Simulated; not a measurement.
# Cu5Au, HSE06: a self-consistent calculation at fixed positions

Program: an electronic-structure code (development build), plane waves with its own PAW datasets. The cell is a known structure type with other elements put in, at an estimated volume. It was generated, and needn't be a real material.

## Input

Lengths are in Å, energies in eV and positions fractional. Keys for the starting density, mixing and convergence are left out.

```yaml
crystal:
  lattice:
    - [0.0, 3.39294, 3.39294]
    - [3.39294, 0.0, 3.39294]
    - [3.39294, 3.39294, 0.0]
  atoms:
    - { symbol: Cu, position: [0.625, 0.625, 0.625], spin: 1.0 }
    - { symbol: Cu, position: [0.125, 0.625, 0.625], spin: 1.0 }
    - { symbol: Cu, position: [0.625, 0.625, 0.125], spin: 1.0 }
    - { symbol: Cu, position: [0.625, 0.125, 0.625], spin: 1.0 }
    - { symbol: Cu, position: [0.25, 0.25, 0.25], spin: 1.0 }
    - { symbol: Au, position: [0.0, 0.0, 0.0], spin: 0.0 }
kpoints:
  mp_grid: { grid: [3, 3, 3], shift: [0, 0, 0] }
magnetization:
  spin_polarized: true
scf:
  occupations: { method: fermi_dirac }
hamiltonian:
  pseudopotentials: { kind: paw }
  xc: hse06
basis:
  ecutwfc: 420
```

## Result

The hybrid ran on the mesh above. Its free energy and density were then corrected to a 5×5×5 mesh, by adding the change that a PBE run showed between the two meshes.

- Free energy: -46272.7676 eV per cell, -7712.1279 eV per atom (its zero depends on the PAW datasets)
- Valence electrons: 114
- k-points at the start of the run: 4
- Spin: collinear, with every site's spin moment under 0.01 μB

Electrons near each atom are the smooth valence density's integral over a sphere (radii in Å: Cu 1.40, Au 1.40). The spheres may overlap, only waves up to 11 Å⁻¹ are summed, and the values aren't ionic charges.

| Atom | Electrons |
|---|---|
| Cu 1 | 18.92 |
| Cu 2 | 18.92 |
| Cu 3 | 18.92 |
| Cu 4 | 18.92 |
| Cu 5 | 18.44 |
| Au 6 | 17.86 |

Long-wave Fourier components of the smooth valence density, as its integral over the cell times exp(-iG·r), in electrons:

| h k l | d, Å | Re | Im |
|---|---|---|---|
| 0 0 1 | 3.918 | -8.65 | 6.69 |
| 0 1 0 | 3.918 | -8.65 | 6.69 |
| 1 0 0 | 3.918 | -8.65 | 6.69 |
| 1 1 1 | 3.918 | -8.65 | -6.69 |
| 0 1 1 | 3.393 | -2.43 | 0.00 |
| 1 0 1 | 3.393 | -2.43 | 0.00 |
| 1 1 0 | 3.393 | -2.43 | 0.00 |
| 0 1 -1 | 2.399 | 22.2 | 0.00 |
| 1 0 -1 | 2.399 | 22.2 | 0.00 |
| 1 1 2 | 2.399 | 22.2 | 0.00 |
| 1 2 1 | 2.399 | 22.2 | 0.00 |
| 1 -1 0 | 2.399 | 22.2 | 0.00 |
| 2 1 1 | 2.399 | 22.2 | 0.00 |
| 0 1 2 | 2.046 | 23.7 | 28.1 |

This state isn't known to be the ground state.
